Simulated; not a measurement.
# O6W2, PBE with spin-orbit coupling: a self-consistent calculation at fixed positions

Program: an electronic-structure code (development build), plane waves with its own PAW datasets. The cell is strained, with displaced atoms. It was generated, and needn't be a real material.

## Input

Lengths are in Å, energies in eV and positions fractional. Keys for the starting density, mixing and convergence are left out.

```yaml
crystal:
  lattice:
    - [5.55966251, 0.00181979, -0.0042844]
    - [0.00181979, 5.56286094, -0.00363025]
    - [-0.00288685, -0.00244607, 3.74732716]
  atoms:
    - { symbol: O, position: [0.25157682, 0.24969378, 0.48402722] }
    - { symbol: O, position: [0.74799785, 0.75137204, 0.53037012] }
    - { symbol: W, position: [0.25270288, 0.24484527, 0.92057626] }
    - { symbol: W, position: [0.7495083, 0.75241105, 0.06266393] }
    - { symbol: O, position: [0.0013301, 0.00057308, 0.99490351] }
    - { symbol: O, position: [0.49547469, 0.99675787, 0.99578417] }
    - { symbol: O, position: [0.49658987, 0.50068795, 0.00055375] }
    - { symbol: O, position: [0.99597315, 0.49971206, 0.00385948] }
kpoints:
  mp_grid: { grid: [3, 3, 5], shift: [0.5, 0.5, 0.0] }
magnetization:
  noncollinear: true
  spin_orbit: true
scf:
  occupations: { method: gaussian, width: 0.0225 }
hamiltonian:
  pseudopotentials: { kind: paw_fr }
  xc: pbe
basis:
  ecutwfc: 420
```

## Result

- Free energy: -24224.7480 eV per cell, -3028.0935 eV per atom (its zero depends on the PAW datasets)
- Energy extrapolated to zero smearing: -24224.7480 eV per cell
- Valence electrons: 64
- k-points at the start of the run: 23
- Spin: spinor wavefunctions, with every site's spin moment under 0.01 μB

Electrons near each atom are the smooth valence density's integral over a sphere (radii in Å: O 0.95, W 1.40). The spheres may overlap, only waves up to 11 Å⁻¹ are summed, and the values aren't ionic charges.

| Atom | Electrons |
|---|---|
| O 1 | 5.98 |
| O 2 | 5.87 |
| W 3 | 13.61 |
| W 4 | 13.26 |
| O 5 | 5.71 |
| O 6 | 5.72 |
| O 7 | 5.69 |
| O 8 | 5.68 |

Long-wave Fourier components of the smooth valence density, as its integral over the cell times exp(-iG·r), in electrons:

| h k l | d, Å | Re | Im |
|---|---|---|---|
| 0 1 0 | 5.563 | 0.55 | 0.14 |
| 1 0 0 | 5.560 | -0.33 | -0.16 |
| 1 1 0 | 3.934 | -28.0 | -0.37 |
| 1 -1 0 | 3.931 | 28.0 | -0.30 |
| 0 0 1 | 3.747 | 25.8 | 1.44 |
| 0 1 -1 | 3.110 | -4.82 | -0.03 |
| 1 0 -1 | 3.110 | -5.12 | 0.34 |
| 0 1 1 | 3.106 | 5.34 | 0.92 |
| 1 0 1 | 3.105 | 5.05 | 0.08 |
| 0 2 0 | 2.781 | -4.47 | -0.07 |
| 2 0 0 | 2.780 | -4.49 | 0.74 |
| 1 1 -1 | 2.716 | -3.16 | 0.57 |
| 1 -1 -1 | 2.713 | 2.89 | -1.38 |
| 1 -1 1 | 2.712 | 3.23 | 0.84 |

This state isn't known to be the ground state.
